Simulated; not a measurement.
# I2V2O2, PBE +U: a self-consistent calculation at fixed positions

Program: an electronic-structure code (development build), plane waves with its own PAW datasets. The cell is a known structure type with other elements put in, then strained and with its atoms displaced. It was generated, and needn't be a real material.

## Input

Lengths are in Å, energies in eV and positions fractional. Keys for the starting density, mixing and convergence are left out.

```yaml
crystal:
  lattice:
    - [3.797605, 0.002586, 0.024026]
    - [0.002586, 3.801982, 1.2e-05]
    - [0.055132, 2.8e-05, 8.696734]
  atoms:
    - { symbol: I, position: [0.249049, 0.286386, 0.659519] }
    - { symbol: I, position: [0.733876, 0.760981, 0.363552] }
    - { symbol: V, position: [0.209351, 0.232693, 0.206765] }
    - { symbol: V, position: [0.755636, 0.752359, 0.792569] }
    - { symbol: O, position: [0.744708, 0.26926, 0.988724] }
    - { symbol: O, position: [0.252509, 0.734189, 0.991392] }
kpoints:
  mp_grid: { grid: [5, 5, 2], shift: [0.0, 0.5, 0.0] }
magnetization:
  spin_polarized: true
scf:
  occupations: { method: fermi_dirac }
hamiltonian:
  pseudopotentials: { kind: paw }
  xc: pbe
  hubbard:
    projectors: atomic
    sites: [{ species: V, l: d, u: 5.53, j: 0.89 }]
basis:
  ecutwfc: 420
```

## Result

- Free energy: -21976.1466 eV per cell, -3662.6911 eV per atom (its zero depends on the PAW datasets)
- Energy extrapolated to zero smearing: -21976.1179 eV per cell
- Valence electrons: 72
- k-points at the start of the run: 26
- Spin: collinear
- Total spin moment of the cell: about -4.0 μB

Electrons near each atom are the smooth valence density's integral over a sphere (radii in Å: I 1.40, V 1.40, O 0.95). The spheres may overlap, only waves up to 11 Å⁻¹ are summed, and the values aren't ionic charges. The spin moments are the program's own, from other spheres that don't overlap.

| Atom | Electrons | Spin moment, μB |
|---|---|---|
| I 1 | 15.22 | 0.04 |
| I 2 | 15.19 | 0.02 |
| V 3 | 11.42 | -2.60 |
| V 4 | 11.53 | -2.49 |
| O 5 | 5.32 | 0.93 |
| O 6 | 5.31 | 0.95 |

Long-wave Fourier components of the smooth valence density, as its integral over the cell times exp(-iG·r), in electrons:

| h k l | d, Å | Re | Im |
|---|---|---|---|
| 0 0 1 | 8.696 | -0.71 | 2.12 |
| 0 0 2 | 4.348 | -14.1 | 2.32 |
| 0 1 0 | 3.802 | -1.85 | 0.38 |
| 1 0 0 | 3.797 | 1.38 | 0.26 |
| 1 0 1 | 3.496 | 2.17 | -2.23 |
| 0 1 -1 | 3.484 | -0.55 | 2.28 |
| 0 1 1 | 3.484 | 0.78 | -5.18 |
| 1 0 -1 | 3.464 | 0.20 | -0.23 |
| 0 0 3 | 2.899 | 14.8 | -2.46 |
| 1 0 2 | 2.878 | -28.8 | 0.47 |
| 0 1 -2 | 2.862 | 25.2 | 0.38 |
| 0 1 2 | 2.862 | -27.1 | 4.66 |
| 1 0 -2 | 2.842 | 24.3 | 4.33 |
| 1 1 0 | 2.689 | -24.7 | -0.67 |

This state isn't known to be the ground state.
